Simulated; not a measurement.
# H2Rh5Ru, PBE: a self-consistent calculation at fixed positions

Program: an electronic-structure code (development build), plane waves with its own PAW datasets. The cell is a crystal's, with a point defect. It was generated, and needn't be a real material.

## Input

Lengths are in Å, energies in eV and positions fractional. Keys for the starting density, mixing and convergence are left out.

```yaml
crystal:
  lattice:
    - [4.601701, -0.005911, 0.004955]
    - [-2.30597, 4.006605, -0.026066]
    - [-2.298163, 1.313354, 4.104663]
  atoms:
    - { symbol: H, position: [0.988757, 0.992985, 0.977915] }
    - { symbol: H, position: [0.498923, 0.530484, 0.469259] }
    - { symbol: Rh, position: [0.851472, 0.71813, 0.770256] }
    - { symbol: Ru, position: [0.251736, 0.36767, 0.77987] }
    - { symbol: Rh, position: [0.637287, 0.110428, 0.743702] }
    - { symbol: Rh, position: [0.117862, 0.226515, 0.250461] }
    - { symbol: Rh, position: [0.721411, 0.590588, 0.252578] }
    - { symbol: Rh, position: [0.405573, 0.869144, 0.269399] }
kpoints:
  mp_grid: { grid: [5, 5, 5], shift: [0.0, 0.0, 0.5] }
magnetization:
  spin_polarized: false
scf:
  occupations: { method: fermi_dirac, width: 0.1061 }
  lower_state_search: "off"
hamiltonian:
  pseudopotentials: { kind: paw }
  xc: pbe
total_charge: 1
basis:
  ecutwfc: 420
```

## Result

- Free energy: -37943.9846 eV per cell, -4742.9981 eV per atom (its zero depends on the PAW datasets)
- Energy extrapolated to zero smearing: -37943.8396 eV per cell
- Valence electrons: 102
- k-points at the start of the run: 63
- Spin: not polarised

Electrons near each atom are the smooth valence density's integral over a sphere (radii in Å: H 0.66, Rh 1.40, Ru 1.40). The spheres may overlap, only waves up to 11 Å⁻¹ are summed, and the values aren't ionic charges.

| Atom | Electrons |
|---|---|
| H 1 | 0.92 |
| H 2 | 0.94 |
| Rh 3 | 17.06 |
| Ru 4 | 15.79 |
| Rh 5 | 17.04 |
| Rh 6 | 16.90 |
| Rh 7 | 17.04 |
| Rh 8 | 16.97 |

Long-wave Fourier components of the smooth valence density, as its integral over the cell times exp(-iG·r), in electrons:

| h k l | d, Å | Re | Im |
|---|---|---|---|
| 0 0 1 | 4.115 | 1.56 | -1.34 |
| 0 1 0 | 3.821 | -0.76 | -0.50 |
| 1 -1 -1 | 3.792 | 3.29 | 1.61 |
| 1 0 0 | 3.788 | -4.22 | 5.04 |
| 1 -1 0 | 3.365 | 11.2 | 2.00 |
| 1 0 -1 | 3.354 | 14.2 | -2.98 |
| 0 1 1 | 3.341 | 5.53 | -0.83 |
| 0 1 -1 | 2.458 | -6.27 | -0.97 |
| 1 0 1 | 2.435 | -5.39 | 1.59 |
| 1 -1 -2 | 2.433 | -5.47 | -3.67 |
| 1 -2 -1 | 2.311 | -23.8 | 3.86 |
| 1 1 0 | 2.306 | -20.5 | -5.92 |
| 2 -1 -1 | 2.301 | -18.5 | 2.62 |
| 1 -1 1 | 2.107 | 3.48 | -1.39 |

This state isn't known to be the ground state.
